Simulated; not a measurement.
# B4Pu2, PBE: a self-consistent calculation at fixed positions

Program: an electronic-structure code (development build), plane waves with its own PAW datasets. The cell is a known structure type with other elements put in, at an estimated volume. It was generated, and needn't be a real material.

## Input

Lengths are in Å, energies in eV and positions fractional. Keys for the starting density, mixing and convergence are left out.

```yaml
crystal:
  lattice:
    - [0.0, 3.511463, 0.0]
    - [3.511463, 0.0, 0.0]
    - [1.755731, 1.755731, -6.072255]
  atoms:
    - { symbol: B, position: [0.417, 0.417, 0.166] }
    - { symbol: B, position: [0.167, 0.667, 0.666] }
    - { symbol: B, position: [0.333, 0.833, 0.334] }
    - { symbol: B, position: [0.583, 0.583, 0.834] }
    - { symbol: Pu, position: [0.0, 0.0, 0.0] }
    - { symbol: Pu, position: [0.75, 0.25, 0.5] }
kpoints:
  mp_grid: { grid: [5, 5, 3], shift: [0.0, 0.0, 0.0] }
magnetization:
  spin_polarized: false
scf:
  occupations: { method: cold, width: 0.2944 }
  lower_state_search: "off"
hamiltonian:
  pseudopotentials: { kind: paw }
  xc: pbe
basis:
  ecutwfc: 420
```

## Result

- Free energy: -30765.3162 eV per cell, -5127.5527 eV per atom (its zero depends on the PAW datasets)
- Energy extrapolated to zero smearing: -30765.2337 eV per cell
- Valence electrons: 44
- k-points at the start of the run: 24
- Spin: not polarised

Electrons near each atom are the smooth valence density's integral over a sphere (radii in Å: B 1.15, Pu 1.40). The spheres may overlap, only waves up to 11 Å⁻¹ are summed, and the values aren't ionic charges.

| Atom | Electrons |
|---|---|
| B 1 | 2.83 |
| B 2 | 2.83 |
| B 3 | 2.83 |
| B 4 | 2.83 |
| Pu 5 | 13.38 |
| Pu 6 | 13.38 |

Long-wave Fourier components of the smooth valence density, as the integral over the cell of the density times exp(-iG·r), in electrons:

| h k l | d, Å | Re | Im |
|---|---|---|---|
| 0 1 1 | 3.373 | 5.72 | 5.72 |
| 1 0 1 | 3.373 | 5.72 | -5.72 |
| 0 1 0 | 3.373 | 5.72 | -5.72 |
| 1 0 0 | 3.373 | 5.72 | 5.72 |
| 0 0 2 | 3.036 | 12.1 | 0.00 |
| 0 1 2 | 2.653 | 6.01 | -6.01 |
| 1 0 2 | 2.653 | 6.01 | 6.01 |
| 0 1 -1 | 2.653 | 6.01 | 6.01 |
| 1 0 -1 | 2.653 | 6.01 | -6.01 |
| 1 1 0 | 2.298 | 10.8 | 0.00 |
| 1 1 2 | 2.298 | 10.8 | 0.00 |
| 1 -1 1 | 2.298 | 10.8 | 0.00 |
| 1 -1 -1 | 2.298 | 10.8 | 0.00 |
| 0 1 3 | 1.998 | 4.13 | 4.13 |

This state isn't known to be the ground state.
